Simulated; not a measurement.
# Sr2ZnSe2, r2SCAN: a self-consistent calculation at fixed positions

Program: an electronic-structure code (development build), plane waves with its own PAW datasets. The cell is a known structure type with other elements put in, then strained and with its atoms displaced. It was generated, and needn't be a real material.

## Input

Lengths are in Å, energies in eV and positions fractional. Keys for the starting density, mixing and convergence are left out.

```yaml
crystal:
  lattice:
    - [-0.003338, 4.235566, -0.014492]
    - [4.230089, -0.003338, 0.026163]
    - [2.069503, 2.140417, -7.246582]
  atoms:
    - { symbol: Sr, position: [0.354583, 0.331659, 0.322973] }
    - { symbol: Sr, position: [0.639926, 0.6766, 0.687958] }
    - { symbol: Zn, position: [0.02117, 0.999529, 0.001158] }
    - { symbol: Se, position: [0.138501, 0.181469, 0.722951] }
    - { symbol: Se, position: [0.863359, 0.855038, 0.277718] }
kpoints:
  mp_grid: { grid: [5, 5, 3], shift: [0.0, 0.0, 0.0] }
magnetization:
  spin_polarized: false
scf:
  occupations: { method: fermi_dirac }
  lower_state_search: "off"
hamiltonian:
  pseudopotentials: { kind: paw }
  xc: r2scan
basis:
  ecutwfc: 500
```

## Result

- Free energy: -21396.8076 eV per cell, -4279.3615 eV per atom (its zero depends on the PAW datasets)
- Energy extrapolated to zero smearing: -21396.7859 eV per cell
- Valence electrons: 64
- k-points at the start of the run: 38
- Spin: not polarised

Electrons near each atom are the smooth valence density's integral over a sphere (radii in Å: Sr 1.40, Zn 1.40, Se 1.40). The spheres may overlap, only waves up to 11 Å⁻¹ are summed, and the values aren't ionic charges.

| Atom | Electrons |
|---|---|
| Sr 1 | 8.13 |
| Sr 2 | 8.12 |
| Zn 3 | 12.10 |
| Se 4 | 15.53 |
| Se 5 | 15.53 |

Long-wave Fourier components of the smooth valence density, as its integral over the cell times exp(-iG·r), in electrons:

| h k l | d, Å | Re | Im |
|---|---|---|---|
| 0 0 1 | 7.252 | -0.85 | 0.17 |
| 0 1 0 | 4.074 | 17.1 | -1.33 |
| 1 0 1 | 4.073 | 20.3 | -1.40 |
| 1 0 0 | 4.058 | 18.4 | -1.53 |
| 0 1 1 | 4.047 | 21.2 | -1.82 |
| 0 0 2 | 3.626 | -21.1 | 0.47 |
| 0 1 -1 | 3.203 | -2.55 | 2.59 |
| 1 0 2 | 3.196 | -1.33 | -1.60 |
| 1 0 -1 | 3.175 | -1.47 | -0.53 |
| 0 1 2 | 3.164 | 0.63 | 1.11 |
| 1 -1 0 | 2.995 | 38.8 | 1.62 |
| 1 1 1 | 2.991 | 38.9 | -4.19 |
| 1 -1 1 | 2.782 | -3.67 | -1.90 |
| 1 1 0 | 2.769 | -1.88 | -0.22 |

This state isn't known to be the ground state.
